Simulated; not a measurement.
# Pr2Ag4Si4, r2SCAN: a self-consistent calculation at fixed positions

Program: an electronic-structure code (development build), plane waves with its own PAW datasets. The cell is strained, with displaced atoms. It was generated, and needn't be a real material.

## Input

Lengths are in Å, energies in eV and positions fractional. Keys for the starting density, mixing and convergence are left out.

```yaml
crystal:
  lattice:
    - [-0.10177, 8.312624, 0.002065]
    - [4.138793, -0.050885, -0.031246]
    - [2.083353, 2.051412, -5.279056]
  atoms:
    - { symbol: Pr, position: [0.015871, 0.022703, 0.985318] }
    - { symbol: Pr, position: [0.49864, 0.095979, 0.988384] }
    - { symbol: Ag, position: [0.373687, 0.228184, 0.441325] }
    - { symbol: Ag, position: [0.886787, 0.150677, 0.466674] }
    - { symbol: Ag, position: [0.087992, 0.729664, 0.505281] }
    - { symbol: Ag, position: [0.626738, 0.834995, 0.49019] }
    - { symbol: Si, position: [0.212788, 0.382051, 0.247914] }
    - { symbol: Si, position: [0.706196, 0.357469, 0.325502] }
    - { symbol: Si, position: [0.3242, 0.649097, 0.727281] }
    - { symbol: Si, position: [0.793821, 0.554561, 0.735317] }
kpoints:
  mp_grid: { grid: [3, 5, 4], shift: [0.5, 0.5, 0.0] }
magnetization:
  spin_polarized: false
scf:
  occupations: { method: gaussian, width: 0.0232 }
  lower_state_search: standard
hamiltonian:
  pseudopotentials: { kind: paw }
  xc: r2scan
basis:
  ecutwfc: 500
```

## Result

- Free energy: -46863.0530 eV per cell, -4686.3053 eV per atom (its zero depends on the PAW datasets)
- Energy extrapolated to zero smearing: -46863.0488 eV per cell
- Valence electrons: 118
- k-points at the start of the run: 31
- Spin: not polarised

Electrons near each atom are the smooth valence density's integral over a sphere (radii in Å: Pr 1.40, Ag 1.40, Si 1.40). The spheres may overlap, only waves up to 11 Å⁻¹ are summed, and the values aren't ionic charges.

| Atom | Electrons |
|---|---|
| Pr 1 | 10.38 |
| Pr 2 | 10.50 |
| Ag 3 | 18.73 |
| Ag 4 | 18.93 |
| Ag 5 | 18.56 |
| Ag 6 | 18.92 |
| Si 7 | 4.10 |
| Si 8 | 4.60 |
| Si 9 | 3.54 |
| Si 10 | 3.74 |

Long-wave Fourier components of the smooth valence density, as its integral over the cell times exp(-iG·r), in electrons:

| h k l | d, Å | Re | Im |
|---|---|---|---|
| 1 0 0 | 7.731 | 2.89 | 1.27 |
| 1 0 1 | 5.361 | -5.03 | -2.39 |
| 0 0 1 | 5.263 | -46.9 | -7.97 |
| 0 1 1 | 3.871 | -13.2 | -9.36 |
| 2 0 0 | 3.865 | 16.9 | 0.67 |
| 2 0 1 | 3.865 | 11.5 | 0.18 |
| 0 1 0 | 3.831 | 24.1 | -5.26 |
| 1 0 -1 | 3.756 | -2.11 | -6.09 |
| 1 -1 0 | 3.674 | 2.64 | 1.62 |
| 1 1 1 | 3.622 | 8.21 | -8.37 |
| 1 -1 -1 | 3.320 | -0.62 | -5.06 |
| 1 1 0 | 3.233 | -3.58 | 15.2 |
| 2 -1 0 | 2.969 | -30.3 | 1.87 |
| 2 1 1 | 2.897 | -28.4 | -18.9 |

This state isn't known to be the ground state.
